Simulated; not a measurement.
# Lu2CuO3, r2SCAN0: a self-consistent calculation at fixed positions

Program: an electronic-structure code (development build), plane waves with its own PAW datasets. The cell is a known structure type with other elements put in, then strained and with its atoms displaced. It was generated, and needn't be a real material.

## Input

Lengths are in Å, energies in eV and positions fractional. Keys for the starting density, mixing and convergence are left out.

```yaml
crystal:
  lattice:
    - [0.003612, 0.015979, 3.096089]
    - [-0.001525, -3.608689, -0.018529]
    - [5.814746, 1.798824, -1.531998]
  atoms:
    - { symbol: Lu, position: [0.674244, 0.146001, 0.294081] }
    - { symbol: Lu, position: [0.358451, 0.88953, 0.728471] }
    - { symbol: Cu, position: [0.004214, 0.51746, 0.999747], spin: 1.0 }
    - { symbol: O, position: [0.881436, 0.321783, 0.69341] }
    - { symbol: O, position: [0.158759, 0.667696, 0.320932] }
    - { symbol: O, position: [0.933286, 0.9736, 0.997343] }
kpoints:
  mp_grid: { grid: [4, 3, 2], shift: [0, 0, 0] }
magnetization:
  spin_polarized: true
scf:
  occupations: { method: cold, width: 0.1366 }
hamiltonian:
  pseudopotentials: { kind: paw }
  xc: r2scan0
basis:
  ecutwfc: 500
```

## Result

The hybrid ran on the mesh above. Its free energy and density were then corrected to a 6×5×3 mesh, by adding the change that an r2SCAN run showed between the two meshes.

- Free energy: -37816.2058 eV per cell, -6302.7010 eV per atom (its zero depends on the PAW datasets)
- Valence electrons: 87
- k-points at the start of the run: 14
- Spin: collinear, with every site's spin moment under 0.01 μB

Electrons near each atom are the smooth valence density's integral over a sphere (radii in Å: Lu 1.40, Cu 1.40, O 0.95). The spheres may overlap, only waves up to 11 Å⁻¹ are summed, and the values aren't ionic charges.

| Atom | Electrons |
|---|---|
| Lu 1 | 23.12 |
| Lu 2 | 23.20 |
| Cu 3 | 20.77 |
| O 4 | 5.87 |
| O 5 | 5.80 |
| O 6 | 6.06 |

Long-wave Fourier components of the smooth valence density, as its integral over the cell times exp(-iG·r), in electrons:

| h k l | d, Å | Re | Im |
|---|---|---|---|
| 0 0 1 | 5.816 | 9.80 | 0.94 |
| 0 1 -1 | 3.447 | 4.12 | 1.08 |
| 0 1 0 | 3.446 | 10.4 | -0.54 |
| 1 0 0 | 2.994 | 5.75 | 2.63 |
| 1 0 -1 | 2.990 | -1.56 | 1.82 |
| 0 0 2 | 2.908 | -17.9 | 5.16 |
| 0 1 -2 | 2.643 | -31.1 | 2.19 |
| 0 1 1 | 2.640 | -27.9 | 7.05 |
| 1 0 1 | 2.422 | 36.7 | -2.23 |
| 1 0 -2 | 2.417 | 33.9 | 2.32 |
| 1 -1 0 | 2.362 | -45.2 | 0.82 |
| 1 1 -1 | 2.338 | -45.6 | 8.27 |
| 1 -1 1 | 2.190 | 2.89 | -1.01 |
| 1 -1 -1 | 2.186 | -4.27 | -0.53 |

This state isn't known to be the ground state.
